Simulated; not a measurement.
# Ba2O9Nb5, a composed functional: a self-consistent calculation at fixed positions

Program: an electronic-structure code (development build), plane waves with its own PAW datasets. The cell is strained, with displaced atoms. It was generated, and needn't be a real material.

## Input

Lengths are in Å, energies in eV and positions fractional. Keys for the starting density, mixing and convergence are left out.

```yaml
crystal:
  lattice:
    - [4.209517, 0.012919, 0.027779]
    - [0.012919, 4.284614, 0.001979]
    - [0.081424, 0.005801, 12.254629]
  atoms:
    - { symbol: Ba, position: [0.039346, 0.996368, 0.16958] }
    - { symbol: Ba, position: [0.019222, 0.9706, 0.849739] }
    - { symbol: O, position: [0.458134, 0.484911, 0.163401] }
    - { symbol: O, position: [0.513702, 0.534137, 0.828038] }
    - { symbol: O, position: [0.994579, 0.973683, 0.493424] }
    - { symbol: Nb, position: [0.965349, 0.499688, 0.492768] }
    - { symbol: Nb, position: [0.485212, 0.968082, 0.479027] }
    - { symbol: O, position: [0.517053, 0.962033, 0.990605] }
    - { symbol: O, position: [0.956384, 0.508626, 0.99646] }
    - { symbol: Nb, position: [0.518854, 0.513343, 0.998078] }
    - { symbol: O, position: [0.511444, 0.021574, 0.336065] }
    - { symbol: O, position: [0.998829, 0.539706, 0.334389] }
    - { symbol: O, position: [0.476338, 0.976361, 0.657622] }
    - { symbol: O, position: [0.981715, 0.4628, 0.68431] }
    - { symbol: Nb, position: [0.500323, 0.491272, 0.341902] }
    - { symbol: Nb, position: [0.530371, 0.511385, 0.661557] }
kpoints:
  mp_grid: { grid: [4, 4, 2], shift: [0.5, 0.0, 0.0] }
magnetization:
  spin_polarized: false
scf:
  occupations: { method: methfessel_paxton, width: 0.2463 }
  lower_state_search: "off"
hamiltonian:
  pseudopotentials: { kind: paw }
  xc: { exchange: b88, correlation: pbe }
basis:
  ecutwfc: 420
```

## Result

- Free energy: -39915.1136 eV per cell, -2494.6946 eV per atom (its zero depends on the PAW datasets)
- Energy extrapolated to zero smearing: -39915.1124 eV per cell
- Valence electrons: 139
- k-points at the start of the run: 16
- Spin: not polarised

Electrons near each atom are the smooth valence density's integral over a sphere (radii in Å: Ba 1.40, O 0.95, Nb 1.40). The spheres may overlap, only waves up to 11 Å⁻¹ are summed, and the values aren't ionic charges.

| Atom | Electrons |
|---|---|
| Ba 1 | 7.38 |
| Ba 2 | 7.41 |
| O 3 | 5.68 |
| O 4 | 5.70 |
| O 5 | 5.79 |
| Nb 6 | 11.87 |
| Nb 7 | 12.28 |
| O 8 | 5.73 |
| O 9 | 5.77 |
| Nb 10 | 11.98 |
| O 11 | 5.93 |
| O 12 | 5.80 |
| O 13 | 5.70 |
| O 14 | 5.70 |
| Nb 15 | 11.83 |
| Nb 16 | 11.71 |

Long-wave Fourier components of the smooth valence density, as the integral over the cell of the density times exp(-iG·r), in electrons:

| h k l | d, Å | Re | Im |
|---|---|---|---|
| 0 0 1 | 12.254 | -15.7 | -1.87 |
| 0 0 2 | 6.127 | 16.4 | 6.73 |
| 0 1 0 | 4.285 | -21.8 | 7.13 |
| 1 0 0 | 4.209 | -21.6 | 3.40 |
| 0 0 3 | 4.085 | 13.6 | -4.43 |
| 0 1 1 | 4.046 | -6.10 | -1.39 |
| 0 1 -1 | 4.043 | -2.34 | 1.91 |
| 1 0 1 | 3.997 | -6.10 | -0.41 |
| 1 0 -1 | 3.965 | 0.25 | -1.00 |
| 0 1 2 | 3.513 | 2.98 | 5.36 |
| 0 1 -2 | 3.510 | 7.75 | 2.37 |
| 1 0 2 | 3.491 | 1.83 | 3.76 |
| 1 0 -2 | 3.448 | 4.41 | 4.48 |
| 0 0 4 | 3.063 | 7.34 | 8.66 |

This state isn't known to be the ground state.
